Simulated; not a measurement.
# Pb4O4H4I4, r2SCAN: a self-consistent calculation at fixed positions

Program: an electronic-structure code (development build), plane waves with its own PAW datasets. The cell is strained, with displaced atoms. It was generated, and needn't be a real material.

## Input

Lengths are in Å, energies in eV and positions fractional. Keys for the starting density, mixing and convergence are left out.

```yaml
crystal:
  lattice:
    - [7.741847, -0.007486, 0.093544]
    - [-0.004029, 4.091046, 0.066139]
    - [0.125202, 0.164494, 10.315976]
  atoms:
    - { symbol: Pb, position: [0.820972, 0.250915, 0.571562] }
    - { symbol: Pb, position: [0.685365, 0.745264, 0.085712] }
    - { symbol: Pb, position: [0.326307, 0.267037, 0.919306] }
    - { symbol: Pb, position: [0.181657, 0.728865, 0.422715] }
    - { symbol: O, position: [0.880249, 0.74682, 0.473775] }
    - { symbol: O, position: [0.61337, 0.241606, 0.97889] }
    - { symbol: O, position: [0.372297, 0.745256, 0.02839] }
    - { symbol: O, position: [0.116519, 0.255657, 0.52248] }
    - { symbol: H, position: [0.759291, 0.751163, 0.412041] }
    - { symbol: H, position: [0.7459, 0.229385, 0.918484] }
    - { symbol: H, position: [0.261012, 0.747555, 0.089959] }
    - { symbol: H, position: [0.236471, 0.243973, 0.588032] }
    - { symbol: I, position: [0.543228, 0.252279, 0.322455] }
    - { symbol: I, position: [0.956788, 0.720788, 0.82449] }
    - { symbol: I, position: [0.049514, 0.259317, 0.185493] }
    - { symbol: I, position: [0.452557, 0.772514, 0.68972] }
kpoints:
  mp_grid: { grid: [3, 5, 2], shift: [0.0, 0.5, 0.5] }
magnetization:
  spin_polarized: false
scf:
  occupations: { method: fermi_dirac }
  lower_state_search: "off"
hamiltonian:
  pseudopotentials: { kind: paw }
  xc: r2scan
basis:
  ecutwfc: 500
```

## Result

- Free energy: -80137.0522 eV per cell, -5008.5658 eV per atom (its zero depends on the PAW datasets)
- Energy extrapolated to zero smearing: -80137.0522 eV per cell
- Valence electrons: 152
- k-points at the start of the run: 15
- Spin: not polarised

Electrons near each atom are the smooth valence density's integral over a sphere (radii in Å: Pb 1.40, O 0.95, H 0.66, I 1.40). The spheres may overlap, only waves up to 11 Å⁻¹ are summed, and the values aren't ionic charges.

| Atom | Electrons |
|---|---|
| Pb 1 | 11.90 |
| Pb 2 | 11.83 |
| Pb 3 | 11.90 |
| Pb 4 | 11.90 |
| O 5 | 5.74 |
| O 6 | 5.70 |
| O 7 | 5.78 |
| O 8 | 5.74 |
| H 9 | 0.70 |
| H 10 | 0.64 |
| H 11 | 0.85 |
| H 12 | 0.67 |
| I 13 | 15.13 |
| I 14 | 15.12 |
| I 15 | 15.14 |
| I 16 | 15.13 |

Long-wave Fourier components of the smooth valence density, as the integral over the cell of the density times exp(-iG·r), in electrons:

| h k l | d, Å | Re | Im |
|---|---|---|---|
| 0 0 1 | 10.310 | -0.05 | -1.13 |
| 1 0 0 | 7.740 | 0.00 | -1.00 |
| 1 0 1 | 6.263 | -9.54 | -1.33 |
| 1 0 -1 | 6.119 | -11.2 | 0.31 |
| 0 0 2 | 5.155 | 9.21 | 2.43 |
| 1 0 2 | 4.339 | 13.8 | 1.09 |
| 1 0 -2 | 4.243 | -10.5 | 1.45 |
| 0 1 0 | 4.090 | -4.09 | -0.33 |
| 2 0 0 | 3.870 | 16.3 | 0.91 |
| 0 1 1 | 3.844 | -23.6 | 2.34 |
| 0 1 -1 | 3.760 | 20.4 | 0.84 |
| 2 0 1 | 3.652 | -32.6 | 2.20 |
| 1 -1 0 | 3.620 | -4.42 | 0.33 |
| 1 1 0 | 3.612 | -4.35 | 1.80 |

This state isn't known to be the ground state.
